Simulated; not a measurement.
# C3O2H8, r2SCAN: a self-consistent calculation at fixed positions

Program: an electronic-structure code (development build), plane waves with its own PAW datasets. The system is an isolated atom, molecule or cluster in a periodic box.

## Input

Lengths are in Å, energies in eV and positions fractional. Keys for the starting density, mixing and convergence are left out.

```yaml
crystal:
  lattice:
    - [12.037287, 0.0, 0.0]
    - [0.0, 11.346737, 0.0]
    - [0.0, 0.0, 12.049643]
  atoms:
    - { symbol: C, position: [0.405225445, 0.561080096, 0.553831824] }
    - { symbol: C, position: [0.511611748, 0.521008057, 0.498796619] }
    - { symbol: C, position: [0.578550457, 0.444793501, 0.582447995] }
    - { symbol: O, position: [0.575736664, 0.62033801, 0.477089083] }
    - { symbol: O, position: [0.491615839, 0.446520356, 0.404250469] }
    - { symbol: H, position: [0.374460732, 0.62990294, 0.506990826] }
    - { symbol: H, position: [0.423454817, 0.588852898, 0.635080247] }
    - { symbol: H, position: [0.348865488, 0.490956622, 0.55216687] }
    - { symbol: H, position: [0.593630613, 0.496639088, 0.651492231] }
    - { symbol: H, position: [0.651134512, 0.412429926, 0.545168801] }
    - { symbol: H, position: [0.53473555, 0.37009706, 0.609559326] }
    - { symbol: H, position: [0.649239717, 0.588566811, 0.430825302] }
    - { symbol: H, position: [0.44992322, 0.500872895, 0.348507769] }
kpoints:
  mp_grid: { grid: [1, 1, 1], shift: [0.0, 0.0, 0.0] }
magnetization:
  spin_polarized: false
scf:
  occupations: { method: fermi_dirac, width: 0.0164 }
  lower_state_search: "off"
hamiltonian:
  pseudopotentials: { kind: paw }
  xc: r2scan
basis:
  ecutwfc: 500
```

## Result

- Free energy: -2019.4264 eV per cell, -155.3405 eV per atom (its zero depends on the PAW datasets)
- Energy extrapolated to zero smearing: -2019.4264 eV per cell
- Valence electrons: 32
- k-points at the start of the run: 1
- Spin: not polarised

Electrons near each atom are the smooth valence density's integral over a sphere (radii in Å: C 1.06, O 0.95, H 0.66). The spheres may overlap, only waves up to 11 Å⁻¹ are summed, and the values aren't ionic charges.

| Atom | Electrons |
|---|---|
| C 1 | 4.85 |
| C 2 | 5.00 |
| C 3 | 4.79 |
| O 4 | 5.91 |
| O 5 | 5.90 |
| H 6 | 0.96 |
| H 7 | 0.93 |
| H 8 | 0.94 |
| H 9 | 0.95 |
| H 10 | 0.93 |
| H 11 | 0.93 |
| H 12 | 0.76 |
| H 13 | 0.89 |

Long-wave Fourier components of the smooth valence density, as its integral over the cell times exp(-iG·r), in electrons:

| h k l | d, Å | Re | Im |
|---|---|---|---|
| 0 0 1 | 12.050 | -27.8 | 0.58 |
| 1 0 0 | 12.037 | -27.6 | 2.45 |
| 0 1 0 | 11.347 | -27.4 | 3.12 |
| 1 0 1 | 8.516 | 23.8 | -2.08 |
| 1 0 -1 | 8.516 | 23.9 | -2.37 |
| 0 1 1 | 8.261 | 23.6 | -3.93 |
| 0 1 -1 | 8.261 | 23.7 | -2.96 |
| 1 1 0 | 8.257 | 23.9 | -4.01 |
| 1 -1 0 | 8.257 | 23.4 | 0.64 |
| 1 1 1 | 6.811 | -20.1 | 5.36 |
| 1 1 -1 | 6.811 | -20.8 | 2.98 |
| 1 -1 1 | 6.811 | -20.3 | -2.74 |
| 1 -1 -1 | 6.811 | -20.4 | 0.40 |
| 0 0 2 | 6.025 | 17.8 | -0.67 |

This state isn't known to be the ground state.
